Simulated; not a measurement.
# Pt8Pr2P2, r2SCAN: a self-consistent calculation at fixed positions

Program: an electronic-structure code (development build), plane waves with its own PAW datasets. The cell is a known structure type with other elements put in, then strained and with its atoms displaced. It was generated, and needn't be a real material.

## Input

Lengths are in Å, energies in eV and positions fractional. Keys for the starting density, mixing and convergence are left out.

```yaml
crystal:
  lattice:
    - [2.872085, 4.966375, -0.035735]
    - [-2.895195, 4.979718, -0.028349]
    - [-0.009784, -0.049009, 7.687231]
  atoms:
    - { symbol: Pt, position: [0.495607, 0.505137, 0.309584] }
    - { symbol: Pt, position: [0.511357, 0.991126, 0.308446] }
    - { symbol: Pt, position: [0.010483, 0.488345, 0.299422] }
    - { symbol: Pt, position: [0.996183, 0.505253, 0.701714] }
    - { symbol: Pt, position: [0.499985, 0.000974, 0.697877] }
    - { symbol: Pt, position: [0.499012, 0.502092, 0.701385] }
    - { symbol: Pr, position: [0.997278, 0.00933, 0.503448] }
    - { symbol: Pt, position: [0.330189, 0.330559, 0.003287] }
    - { symbol: Pt, position: [0.661983, 0.677999, 0.005696] }
    - { symbol: Pr, position: [0.001906, 0.992973, 0.000509] }
    - { symbol: P, position: [0.344688, 0.330885, 0.503284] }
    - { symbol: P, position: [0.667869, 0.656336, 0.503901] }
kpoints:
  mp_grid: { grid: [4, 4, 3], shift: [0.5, 0.0, 0.5] }
magnetization:
  spin_polarized: false
scf:
  occupations: { method: fermi_dirac }
  lower_state_search: standard
hamiltonian:
  pseudopotentials: { kind: paw }
  xc: r2scan
basis:
  ecutwfc: 500
```

## Result

- Free energy: -115715.6559 eV per cell, -9642.9713 eV per atom (its zero depends on the PAW datasets)
- Energy extrapolated to zero smearing: -115715.2519 eV per cell
- Valence electrons: 180
- k-points at the start of the run: 24
- Spin: not polarised

Electrons near each atom are the smooth valence density's integral over a sphere (radii in Å: Pt 1.40, Pr 1.40, P 1.39). The spheres may overlap, only waves up to 11 Å⁻¹ are summed, and the values aren't ionic charges.

| Atom | Electrons |
|---|---|
| Pt 1 | 17.39 |
| Pt 2 | 17.31 |
| Pt 3 | 17.25 |
| Pt 4 | 17.28 |
| Pt 5 | 17.31 |
| Pt 6 | 17.36 |
| Pr 7 | 10.38 |
| Pt 8 | 16.89 |
| Pt 9 | 16.89 |
| Pr 10 | 10.22 |
| P 11 | 6.27 |
| P 12 | 6.31 |

Long-wave Fourier components of the smooth valence density, as its integral over the cell times exp(-iG·r), in electrons:

| h k l | d, Å | Re | Im |
|---|---|---|---|
| 0 0 1 | 7.687 | -7.58 | 0.10 |
| 0 1 0 | 4.999 | -28.7 | 0.91 |
| 1 0 0 | 4.979 | -30.0 | -0.24 |
| 1 1 0 | 4.973 | -30.4 | 0.12 |
| 1 1 -1 | 4.200 | -3.44 | -0.03 |
| 0 1 -1 | 4.199 | -1.47 | 0.74 |
| 1 0 -1 | 4.196 | -0.30 | -0.71 |
| 0 1 1 | 4.183 | -1.79 | 1.27 |
| 1 0 1 | 4.162 | -1.07 | -0.73 |
| 1 1 1 | 4.151 | -3.88 | 1.19 |
| 0 0 2 | 3.843 | -15.2 | 0.25 |
| 1 1 -2 | 3.060 | 16.1 | -0.95 |
| 1 0 -2 | 3.055 | 13.8 | 1.16 |
| 0 1 -2 | 3.053 | 17.1 | -0.07 |

This state isn't known to be the ground state.
